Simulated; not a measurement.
# NiMn3N, a composed functional: a self-consistent calculation at fixed positions

Program: an electronic-structure code (development build), plane waves with its own PAW datasets. The cell matches entry 1009044 of the Crystallography Open Database, at 0.997 times its volume per atom.

## Input

Lengths are in Å, energies in eV and positions fractional. Keys for the starting density, mixing and convergence are left out.

```yaml
crystal:
  lattice:
    - [3.88174601, 0.0, 0.0]
    - [0.0, 3.88174601, 0.0]
    - [0.0, 0.0, 3.88174601]
  atoms:
    - { symbol: Ni, position: [0.0, 0.0, 0.0] }
    - { symbol: Mn, position: [0.0, 0.5, 0.5] }
    - { symbol: Mn, position: [0.5, 0.0, 0.5] }
    - { symbol: Mn, position: [0.5, 0.5, 0.0] }
    - { symbol: "N", position: [0.5, 0.5, 0.5] }
kpoints:
  mp_grid: { grid: [5, 5, 5], shift: [0.0, 0.0, 0.0] }
magnetization:
  spin_polarized: false
scf:
  occupations: { method: fermi_dirac, width: 0.0904 }
  lower_state_search: "off"
hamiltonian:
  pseudopotentials: { kind: paw }
  xc:
    exchange: { pbe: { weight: 1.0, kappa: 0.912, mu: 0.2131 } }
    correlation: pbe
basis:
  ecutwfc: 420
```

## Result

- Free energy: -17914.9019 eV per cell, -3582.9804 eV per atom (its zero depends on the PAW datasets)
- Energy extrapolated to zero smearing: -17914.7802 eV per cell
- Valence electrons: 68
- k-points at the start of the run: 10
- Spin: not polarised

Electrons near each atom are the smooth valence density's integral over a sphere (radii in Å: Ni 1.38, Mn 1.40, N 1.02). The spheres may overlap, only waves up to 11 Å⁻¹ are summed, and the values aren't ionic charges.

| Atom | Electrons |
|---|---|
| Ni 1 | 17.51 |
| Mn 2 | 14.92 |
| Mn 3 | 14.92 |
| Mn 4 | 14.92 |
| N 5 | 5.18 |

Long-wave Fourier components of the smooth valence density, as its integral over the cell times exp(-iG·r), in electrons:

| h k l | d, Å | Re | Im |
|---|---|---|---|
| 0 0 1 | 3.882 | -0.62 | 0.00 |
| 0 1 0 | 3.882 | -0.62 | 0.00 |
| 1 0 0 | 3.882 | -0.62 | 0.00 |
| 0 1 1 | 2.745 | 6.22 | 0.00 |
| 0 1 -1 | 2.745 | 6.22 | 0.00 |
| 1 0 1 | 2.745 | 6.22 | 0.00 |
| 1 0 -1 | 2.745 | 6.22 | 0.00 |
| 1 1 0 | 2.745 | 6.22 | 0.00 |
| 1 -1 0 | 2.745 | 6.22 | 0.00 |
| 1 1 1 | 2.241 | 33.8 | 0.00 |
| 1 1 -1 | 2.241 | 33.8 | 0.00 |
| 1 -1 1 | 2.241 | 33.8 | 0.00 |
| 1 -1 -1 | 2.241 | 33.8 | 0.00 |
| 0 0 2 | 1.941 | 33.8 | 0.00 |

This state isn't known to be the ground state.
